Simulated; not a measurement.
# Mg2Dy4Si4, PBE: a self-consistent calculation at fixed positions

Program: an electronic-structure code (development build), plane waves with its own PAW datasets. The cell is strained, with displaced atoms. It was generated, and needn't be a real material.

## Input

Lengths are in Å, energies in eV and positions fractional. Keys for the starting density, mixing and convergence are left out.

```yaml
crystal:
  lattice:
    - [7.68429, -0.124113, 0.21908]
    - [-0.124113, 7.082512, -0.160519]
    - [0.128612, -0.094234, 4.236488]
  atoms:
    - { symbol: Mg, position: [0.031729, 0.944717, 0.998209], spin: 0.0 }
    - { symbol: Mg, position: [0.47811, 0.462383, 0.034508], spin: 0.0 }
    - { symbol: Dy, position: [0.16161, 0.698542, 0.552587], spin: 5.0 }
    - { symbol: Dy, position: [0.290294, 0.178957, 0.565355], spin: 5.0 }
    - { symbol: Dy, position: [0.839989, 0.313551, 0.521765], spin: 5.0 }
    - { symbol: Dy, position: [0.694102, 0.790116, 0.481288], spin: 5.0 }
    - { symbol: Si, position: [0.359567, 0.875681, 0.9779], spin: 0.0 }
    - { symbol: Si, position: [0.072725, 0.403094, 0.023505], spin: 0.0 }
    - { symbol: Si, position: [0.677533, 0.151824, 0.967117], spin: 0.0 }
    - { symbol: Si, position: [0.863673, 0.627691, 0.020728], spin: 0.0 }
kpoints:
  mp_grid: { grid: [3, 3, 4], shift: [0.5, 0.0, 0.5] }
magnetization:
  spin_polarized: true
scf:
  occupations: { method: gaussian, width: 0.2213 }
hamiltonian:
  pseudopotentials: { kind: paw }
  xc: pbe
basis:
  ecutwfc: 420
```

## Result

- Free energy: -48814.8854 eV per cell, -4881.4885 eV per atom (its zero depends on the PAW datasets)
- Energy extrapolated to zero smearing: -48814.6030 eV per cell
- Valence electrons: 116
- k-points at the start of the run: 18
- Spin: collinear
- Total spin moment of the cell: about 18.9 μB

Electrons near each atom are the smooth valence density's integral over a sphere (radii in Å: Mg 1.40, Dy 1.40, Si 1.40). The spheres may overlap, only waves up to 11 Å⁻¹ are summed, and the values aren't ionic charges. The spin moments are the program's own, from other spheres that don't overlap.

| Atom | Electrons | Spin moment, μB |
|---|---|---|
| Mg 1 | 9.16 | -0.01 |
| Mg 2 | 8.88 | 0.00 |
| Dy 3 | 17.93 | 4.69 |
| Dy 4 | 17.79 | 4.66 |
| Dy 5 | 17.98 | 4.69 |
| Dy 6 | 17.83 | 4.64 |
| Si 7 | 3.26 | -0.02 |
| Si 8 | 3.45 | -0.01 |
| Si 9 | 3.22 | -0.03 |
| Si 10 | 3.62 | -0.01 |

Long-wave Fourier components of the smooth valence density, as its integral over the cell times exp(-iG·r), in electrons:

| h k l | d, Å | Re | Im |
|---|---|---|---|
| 1 0 0 | 7.671 | 10.1 | -2.26 |
| 0 1 0 | 7.075 | -1.47 | 2.79 |
| 1 -1 0 | 5.285 | 3.21 | -7.94 |
| 1 1 0 | 5.120 | 0.07 | -2.13 |
| 0 0 1 | 4.228 | -34.4 | 10.0 |
| 2 0 0 | 3.836 | -22.6 | -2.39 |
| 1 0 1 | 3.797 | 3.70 | 0.76 |
| 0 1 -1 | 3.701 | -3.84 | -3.05 |
| 1 0 -1 | 3.616 | -14.7 | -6.60 |
| 0 1 1 | 3.562 | 3.96 | 1.58 |
| 0 2 0 | 3.537 | -29.4 | 5.88 |
| 1 -1 1 | 3.424 | 20.3 | -8.99 |
| 2 -1 0 | 3.418 | -40.6 | -5.43 |
| 2 1 0 | 3.328 | 29.3 | -3.86 |

This state isn't known to be the ground state. An open f shell has many self-consistent states, and a run often ends in a higher one.
